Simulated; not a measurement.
# Ru3Pd6, PBE: a self-consistent calculation at fixed positions

Program: an electronic-structure code (development build), plane waves with its own PAW datasets. The cell is a known structure type with other elements put in, then strained and with its atoms displaced. It was generated, and needn't be a real material.

## Input

Lengths are in Å, energies in eV and positions fractional. Keys for the starting density, mixing and convergence are left out.

```yaml
crystal:
  lattice:
    - [2.432363, 4.179783, -0.069292]
    - [-2.247855, 4.073258, -0.120646]
    - [0.079238, -0.169202, 7.044467]
  atoms:
    - { symbol: Ru, position: [0.502167, 0.443719, 0.477645] }
    - { symbol: Ru, position: [0.550201, 0.022551, 0.880646] }
    - { symbol: Ru, position: [0.973822, 0.5284, 0.139188] }
    - { symbol: Pd, position: [0.105372, 0.208013, 0.525697] }
    - { symbol: Pd, position: [0.935053, 0.296282, 0.853502] }
    - { symbol: Pd, position: [0.639356, 0.146844, 0.182158] }
    - { symbol: Pd, position: [0.793496, 0.869016, 0.54429] }
    - { symbol: Pd, position: [0.222568, 0.601786, 0.832086] }
    - { symbol: Pd, position: [0.325437, 0.826963, 0.121736] }
kpoints:
  mp_grid: { grid: [4, 5, 3], shift: [0.5, 0.0, 0.5] }
magnetization:
  spin_polarized: false
scf:
  occupations: { method: fermi_dirac }
  lower_state_search: "off"
hamiltonian:
  pseudopotentials: { kind: paw }
  xc: pbe
basis:
  ecutwfc: 420
```

## Result

- Free energy: -59466.0495 eV per cell, -6607.3388 eV per atom (its zero depends on the PAW datasets)
- Energy extrapolated to zero smearing: -59465.8046 eV per cell
- Valence electrons: 156
- k-points at the start of the run: 30
- Spin: not polarised

Electrons near each atom are the smooth valence density's integral over a sphere (radii in Å: Ru 1.40, Pd 1.40). The spheres may overlap, only waves up to 11 Å⁻¹ are summed, and the values aren't ionic charges.

| Atom | Electrons |
|---|---|
| Ru 1 | 15.16 |
| Ru 2 | 15.47 |
| Ru 3 | 15.25 |
| Pd 4 | 17.42 |
| Pd 5 | 17.75 |
| Pd 6 | 17.80 |
| Pd 7 | 17.48 |
| Pd 8 | 17.71 |
| Pd 9 | 17.55 |

Long-wave Fourier components of the smooth valence density, as its integral over the cell times exp(-iG·r), in electrons:

| h k l | d, Å | Re | Im |
|---|---|---|---|
| 0 0 1 | 7.037 | 10.2 | 4.96 |
| 1 0 0 | 4.149 | 3.25 | 0.76 |
| 1 1 0 | 4.120 | -5.06 | 9.28 |
| 0 1 0 | 3.989 | 1.76 | -10.7 |
| 1 1 -1 | 3.632 | -3.15 | 0.65 |
| 1 0 -1 | 3.579 | -7.84 | -20.1 |
| 1 0 1 | 3.570 | 2.31 | 3.82 |
| 0 1 -1 | 3.537 | -3.62 | 10.8 |
| 0 0 2 | 3.519 | 14.6 | -6.90 |
| 1 1 1 | 3.483 | -1.91 | -7.23 |
| 0 1 1 | 3.407 | 2.55 | 3.98 |
| 1 1 -2 | 2.741 | -2.19 | -12.6 |
| 0 1 -2 | 2.697 | -7.60 | 8.97 |
| 1 0 -2 | 2.688 | -2.92 | 3.35 |

This state isn't known to be the ground state.
